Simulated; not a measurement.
# NaPrSe2, r2SCAN: a self-consistent calculation at fixed positions

Program: an electronic-structure code (development build), plane waves with its own PAW datasets. The cell is a known structure type with other elements put in, at an estimated volume. It was generated, and needn't be a real material.

## Input

Lengths are in Å, energies in eV and positions fractional. Keys for the starting density, mixing and convergence are left out.

```yaml
crystal:
  lattice:
    - [2.016084, 3.491959, 0.0]
    - [-2.016084, 3.491959, 0.0]
    - [0.0, -2.327969, 7.101814]
  atoms:
    - { symbol: Na, position: [0.0, 0.0, 0.0] }
    - { symbol: Pr, position: [0.5, 0.5, 0.5] }
    - { symbol: Se, position: [0.23958, 0.23958, 0.71874] }
    - { symbol: Se, position: [0.76042, 0.76042, 0.28126] }
kpoints:
  mp_grid: { grid: [5, 5, 3], shift: [0.5, 0.5, 0.0] }
magnetization:
  spin_polarized: false
scf:
  occupations: { method: fermi_dirac, width: 0.024 }
  lower_state_search: standard
hamiltonian:
  pseudopotentials: { kind: paw }
  xc: r2scan
basis:
  ecutwfc: 500
```

## Result

- Free energy: -19399.3902 eV per cell, -4849.8475 eV per atom (its zero depends on the PAW datasets)
- Energy extrapolated to zero smearing: -19399.3805 eV per cell
- Valence electrons: 54
- k-points at the start of the run: 24
- Spin: not polarised

Electrons near each atom are the smooth valence density's integral over a sphere (radii in Å: Na 1.40, Pr 1.40, Se 1.40). The spheres may overlap, only waves up to 11 Å⁻¹ are summed, and the values aren't ionic charges.

| Atom | Electrons |
|---|---|
| Na 1 | 8.20 |
| Pr 2 | 10.49 |
| Se 3 | 15.22 |
| Se 4 | 15.22 |

Long-wave Fourier components of the smooth valence density, as its integral over the cell times exp(-iG·r), in electrons:

| h k l | d, Å | Re | Im |
|---|---|---|---|
| 0 0 1 | 7.102 | -8.37 | 0.00 |
| 0 0 2 | 3.551 | -8.41 | 0.00 |
| 1 0 0 | 3.446 | 1.93 | 0.00 |
| 1 1 -1 | 3.446 | 1.93 | 0.00 |
| 0 1 0 | 3.446 | 1.93 | 0.00 |
| 1 0 -1 | 3.318 | -9.86 | 0.00 |
| 0 1 -1 | 3.318 | -9.86 | 0.00 |
| 1 1 0 | 3.318 | -9.86 | 0.00 |
| 0 1 1 | 2.920 | 32.7 | 0.00 |
| 1 0 1 | 2.920 | 32.7 | 0.00 |
| 1 1 -2 | 2.920 | 32.7 | 0.00 |
| 1 0 -2 | 2.701 | 8.15 | 0.00 |
| 0 1 -2 | 2.701 | 8.15 | 0.00 |
| 1 1 1 | 2.701 | 8.15 | 0.00 |

This state isn't known to be the ground state.
